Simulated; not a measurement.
# NiAgO2, r2SCAN +U: a self-consistent calculation at fixed positions

Program: an electronic-structure code (development build), plane waves with its own PAW datasets. The cell is strained, with displaced atoms. It was generated, and needn't be a real material.

## Input

Lengths are in Å, energies in eV and positions fractional. Keys for the starting density, mixing and convergence are left out.

```yaml
crystal:
  lattice:
    - [2.775301, 0.200718, 0.043712]
    - [-1.213823, 2.446618, -0.071255]
    - [-0.024811, -1.816824, 6.123675]
  atoms:
    - { symbol: Ni, position: [0.497833, 0.97453, 0.492181] }
    - { symbol: Ag, position: [0.961679, 0.995885, 0.012859] }
    - { symbol: O, position: [0.134962, 0.199644, 0.361096] }
    - { symbol: O, position: [0.86848, 0.781869, 0.650533] }
kpoints:
  mp_grid: { grid: [7, 7, 3], shift: [0.5, 0.0, 0.5] }
magnetization:
  spin_polarized: true
scf:
  occupations: { method: fermi_dirac }
hamiltonian:
  pseudopotentials: { kind: paw }
  xc: r2scan
  hubbard:
    projectors: all-electron-ortho-atomic
    sites: [{ species: Ni, l: d, u_eff: 4.28 }]
basis:
  ecutwfc: 500
```

## Result

- Free energy: -14581.9648 eV per cell, -3645.4912 eV per atom (its zero depends on the PAW datasets)
- Energy extrapolated to zero smearing: -14581.9592 eV per cell
- Valence electrons: 49
- k-points at the start of the run: 74
- Spin: collinear
- Total spin moment of the cell: about 1.0 μB

Electrons near each atom are the smooth valence density's integral over a sphere (radii in Å: Ni 1.38, Ag 1.40, O 0.95). The spheres may overlap, only waves up to 11 Å⁻¹ are summed, and the values aren't ionic charges. The spin moments are the program's own, from other spheres that don't overlap.

| Atom | Electrons | Spin moment, μB |
|---|---|---|
| Ni 1 | 19.45 | 0.94 |
| Ag 2 | 18.11 | -0.01 |
| O 3 | 5.87 | 0.01 |
| O 4 | 5.76 | -0.02 |

Eigenvalues of the Hubbard occupation matrices (spin up; spin down):

- Ni 1 3d: 0.60 0.98 0.99 0.99 1.00; 0.23 0.37 0.99 0.99 0.99

Long-wave Fourier components of the smooth valence density, as its integral over the cell times exp(-iG·r), in electrons:

| h k l | d, Å | Re | Im |
|---|---|---|---|
| 0 0 1 | 6.085 | -6.47 | -1.90 |
| 0 0 2 | 3.042 | 23.8 | -0.59 |
| 1 0 0 | 2.554 | 3.68 | 2.39 |
| 0 1 -1 | 2.517 | 3.37 | 0.27 |
| 1 0 -1 | 2.471 | 23.6 | 3.00 |
| 0 1 0 | 2.409 | 24.1 | 2.26 |
| 1 -1 0 | 2.256 | 4.42 | 3.32 |
| 1 0 1 | 2.253 | 14.0 | 2.60 |
| 0 1 -2 | 2.251 | 14.0 | 1.60 |
| 1 -1 1 | 2.244 | 19.6 | 0.30 |
| 1 0 -2 | 2.094 | -8.21 | 4.07 |
| 0 1 1 | 2.037 | -7.44 | -2.80 |
| 0 0 3 | 2.028 | 3.65 | -4.28 |
| 1 -1 -1 | 2.006 | 12.8 | 0.61 |

This state isn't known to be the ground state.
